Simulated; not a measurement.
# Ni2Co2As2, a composed functional: a self-consistent calculation at fixed positions

Program: an electronic-structure code (development build), plane waves with its own PAW datasets. The cell is a known structure type with other elements put in, at an estimated volume. It was generated, and needn't be a real material.

## Input

Lengths are in Å, energies in eV and positions fractional. Keys for the starting density, mixing and convergence are left out.

```yaml
crystal:
  lattice:
    - [3.474081, 0.0, 0.0]
    - [0.0, 3.474081, 0.0]
    - [0.0, 0.0, 6.025962]
  atoms:
    - { symbol: Ni, position: [0.75, 0.25, 0.0] }
    - { symbol: Ni, position: [0.25, 0.75, 0.0] }
    - { symbol: Co, position: [0.25, 0.25, 0.3604] }
    - { symbol: Co, position: [0.75, 0.75, 0.6396] }
    - { symbol: As, position: [0.25, 0.25, 0.7508] }
    - { symbol: As, position: [0.75, 0.75, 0.2492] }
kpoints:
  mp_grid: { grid: [5, 5, 3], shift: [0.0, 0.0, 0.0] }
magnetization:
  spin_polarized: false
scf:
  occupations: { method: fermi_dirac, width: 0.0488 }
  lower_state_search: "off"
hamiltonian:
  pseudopotentials: { kind: paw }
  xc: { exchange: r2scan, correlation: pbesol }
basis:
  ecutwfc: 500
```

## Result

- Free energy: -31711.6598 eV per cell, -5285.2766 eV per atom (its zero depends on the PAW datasets)
- Energy extrapolated to zero smearing: -31711.6525 eV per cell
- Valence electrons: 100
- k-points at the start of the run: 12
- Spin: not polarised

Electrons near each atom are the smooth valence density's integral over a sphere (radii in Å: Ni 1.38, Co 1.39, As 1.40). The spheres may overlap, only waves up to 11 Å⁻¹ are summed, and the values aren't ionic charges.

| Atom | Electrons |
|---|---|
| Ni 1 | 18.40 |
| Ni 2 | 18.40 |
| Co 3 | 16.69 |
| Co 4 | 16.69 |
| As 5 | 14.74 |
| As 6 | 14.74 |

Long-wave Fourier components of the smooth valence density, as the integral over the cell of the density times exp(-iG·r), in electrons:

| h k l | d, Å | Re | Im |
|---|---|---|---|
| 0 0 1 | 6.026 | 13.4 | 0.00 |
| 0 0 2 | 3.013 | 2.66 | 0.00 |
| 0 1 1 | 3.010 | 0.67 | 0.00 |
| 0 1 -1 | 3.010 | -0.67 | 0.00 |
| 1 0 1 | 3.010 | 0.67 | 0.00 |
| 1 0 -1 | 3.010 | -0.67 | 0.00 |
| 1 1 0 | 2.457 | -15.4 | 0.00 |
| 1 -1 0 | 2.457 | 15.4 | 0.00 |
| 0 1 2 | 2.276 | 21.1 | 0.00 |
| 0 1 -2 | 2.276 | -21.1 | 0.00 |
| 1 0 2 | 2.276 | 21.1 | 0.00 |
| 1 0 -2 | 2.276 | -21.1 | 0.00 |
| 1 1 1 | 2.275 | 36.8 | 0.00 |
| 1 1 -1 | 2.275 | 36.8 | 0.00 |

This state isn't known to be the ground state. Spin polarisation was switched off, and a magnetic state may lie much lower.
